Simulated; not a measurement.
# Ga3Ag3Zn3, r2SCAN: a self-consistent calculation at fixed positions

Program: an electronic-structure code (development build), plane waves with its own PAW datasets. The cell is a known structure type with other elements put in, at an estimated volume. It was generated, and needn't be a real material.

## Input

Lengths are in Å, energies in eV and positions fractional. Keys for the starting density, mixing and convergence are left out.

```yaml
crystal:
  lattice:
    - [3.352609, 5.806888, 0.0]
    - [-3.352609, 5.806888, 0.0]
    - [0.0, 0.0, 3.959566]
  atoms:
    - { symbol: Ga, position: [0.0, 0.0, 0.0] }
    - { symbol: Ag, position: [0.24925, 0.75075, 0.5] }
    - { symbol: Ag, position: [0.75075, 0.0, 0.5] }
    - { symbol: Ag, position: [0.0, 0.24925, 0.5] }
    - { symbol: Zn, position: [0.58268, 0.41732, 0.0] }
    - { symbol: Zn, position: [0.41732, 0.0, 0.0] }
    - { symbol: Zn, position: [0.0, 0.58268, 0.0] }
    - { symbol: Ga, position: [0.3333, 0.3334, 0.5] }
    - { symbol: Ga, position: [0.6667, 0.6666, 0.5] }
kpoints:
  mp_grid: { grid: [3, 3, 5], shift: [0.0, 0.0, 0.0] }
magnetization:
  spin_polarized: false
scf:
  occupations: { method: fermi_dirac }
  lower_state_search: "off"
hamiltonian:
  pseudopotentials: { kind: paw }
  xc: r2scan
basis:
  ecutwfc: 500
```

## Result

- Free energy: -44158.2238 eV per cell, -4906.4693 eV per atom (its zero depends on the PAW datasets)
- Energy extrapolated to zero smearing: -44158.1983 eV per cell
- Valence electrons: 132
- k-points at the start of the run: 12
- Spin: not polarised

Electrons near each atom are the smooth valence density's integral over a sphere (radii in Å: Ga 1.40, Ag 1.40, Zn 1.40). The spheres may overlap, only waves up to 11 Å⁻¹ are summed, and the values aren't ionic charges.

| Atom | Electrons |
|---|---|
| Ga 1 | 12.27 |
| Ag 2 | 18.30 |
| Ag 3 | 18.30 |
| Ag 4 | 18.30 |
| Zn 5 | 11.05 |
| Zn 6 | 11.05 |
| Zn 7 | 11.05 |
| Ga 8 | 12.08 |
| Ga 9 | 12.08 |

Long-wave Fourier components of the smooth valence density, as its integral over the cell times exp(-iG·r), in electrons:

| h k l | d, Å | Re | Im |
|---|---|---|---|
| 0 1 0 | 5.807 | 9.08 | 0.00 |
| 1 1 0 | 5.807 | 9.09 | 0.00 |
| 1 0 0 | 5.807 | 9.09 | 0.00 |
| 0 0 1 | 3.960 | -26.1 | 0.00 |
| 1 2 0 | 3.353 | 4.36 | 10.5 |
| 1 -1 0 | 3.353 | 4.36 | 10.5 |
| 2 1 0 | 3.353 | 4.36 | -10.5 |
| 0 1 1 | 3.271 | -1.01 | 0.00 |
| 0 1 -1 | 3.271 | -1.01 | 0.00 |
| 1 0 1 | 3.271 | -1.02 | 0.00 |
| 1 0 -1 | 3.271 | -1.02 | 0.00 |
| 1 1 1 | 3.271 | -1.02 | 0.00 |
| 1 1 -1 | 3.271 | -1.02 | 0.00 |
| 0 2 0 | 2.903 | 4.36 | 0.00 |

This state isn't known to be the ground state.
